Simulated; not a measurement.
# F6Ti2, r2SCAN +U: a self-consistent calculation at fixed positions

Program: an electronic-structure code (development build), plane waves with its own PAW datasets. The cell matches entry 1540115 of the Crystallography Open Database, at 0.960 times its volume per atom.

## Input

Lengths are in Å, energies in eV and positions fractional. Keys for the starting density, mixing and convergence are left out.

```yaml
crystal:
  lattice:
    - [2.68019825, 1.54741027, 4.485941]
    - [-2.68019825, 1.54741027, 4.485941]
    - [0.0, -3.09483041, 4.485941]
  atoms:
    - { symbol: F, position: [0.8103, 0.6897, 0.25] }
    - { symbol: F, position: [0.25, 0.8103, 0.6897] }
    - { symbol: F, position: [0.6897, 0.25, 0.8103] }
    - { symbol: F, position: [0.1897, 0.3103, 0.75] }
    - { symbol: F, position: [0.75, 0.1897, 0.3103] }
    - { symbol: F, position: [0.3103, 0.75, 0.1897] }
    - { symbol: Ti, position: [0.0, 0.0, 0.0] }
    - { symbol: Ti, position: [0.5, 0.5, 0.5] }
kpoints:
  mp_grid: { grid: [4, 4, 4], shift: [0.0, 0.0, 0.0] }
magnetization:
  spin_polarized: true
scf:
  occupations: { method: fermi_dirac }
hamiltonian:
  pseudopotentials: { kind: paw }
  xc: r2scan
  hubbard:
    projectors: all-electron-ortho-atomic
    sites: [{ species: Ti, l: d, u_eff: 2.48 }]
basis:
  ecutwfc: 500
```

## Result

- Free energy: -9876.3756 eV per cell, -1234.5470 eV per atom (its zero depends on the PAW datasets)
- Energy extrapolated to zero smearing: -9876.3756 eV per cell
- Valence electrons: 66
- k-points at the start of the run: 36 (the crystal's symmetry wasn't imposed)
- Spin: collinear
- Total spin moment of the cell: about 2.0 μB

Electrons near each atom are the smooth valence density's integral over a sphere (radii in Å: F 0.96, Ti 1.40). The spheres may overlap, only waves up to 11 Å⁻¹ are summed, and the values aren't ionic charges. The spin moments are the program's own, from other spheres that don't overlap.

| Atom | Electrons | Spin moment, μB |
|---|---|---|
| F 1 | 6.82 | 0.01 |
| F 2 | 6.82 | 0.01 |
| F 3 | 6.82 | 0.01 |
| F 4 | 6.82 | 0.01 |
| F 5 | 6.82 | 0.01 |
| F 6 | 6.82 | 0.01 |
| Ti 7 | 11.71 | 0.72 |
| Ti 8 | 11.71 | 0.72 |

Long-wave Fourier components of the smooth valence density, as its integral over the cell times exp(-iG·r), in electrons:

| h k l | d, Å | Re | Im |
|---|---|---|---|
| 0 0 1 | 4.388 | 0.03 | 0.00 |
| 0 1 0 | 4.388 | -0.03 | 0.00 |
| 0 1 1 | 3.821 | 27.0 | 0.00 |
| 1 0 1 | 3.821 | 27.0 | 0.00 |
| 1 1 0 | 3.821 | 27.0 | 0.00 |
| 1 1 2 | 2.724 | 4.38 | 0.00 |
| 1 2 1 | 2.724 | 4.38 | 0.00 |
| 2 1 1 | 2.724 | 4.33 | 0.00 |
| 0 1 -1 | 2.680 | 1.39 | 0.00 |
| 1 0 -1 | 2.680 | 1.29 | 0.00 |
| 1 -1 0 | 2.680 | 1.29 | 0.00 |
| 2 1 2 | 2.329 | 0.18 | 0.00 |
| 2 2 1 | 2.329 | -0.18 | 0.00 |
| 0 1 2 | 2.301 | 13.3 | 0.00 |

This state isn't known to be the ground state.
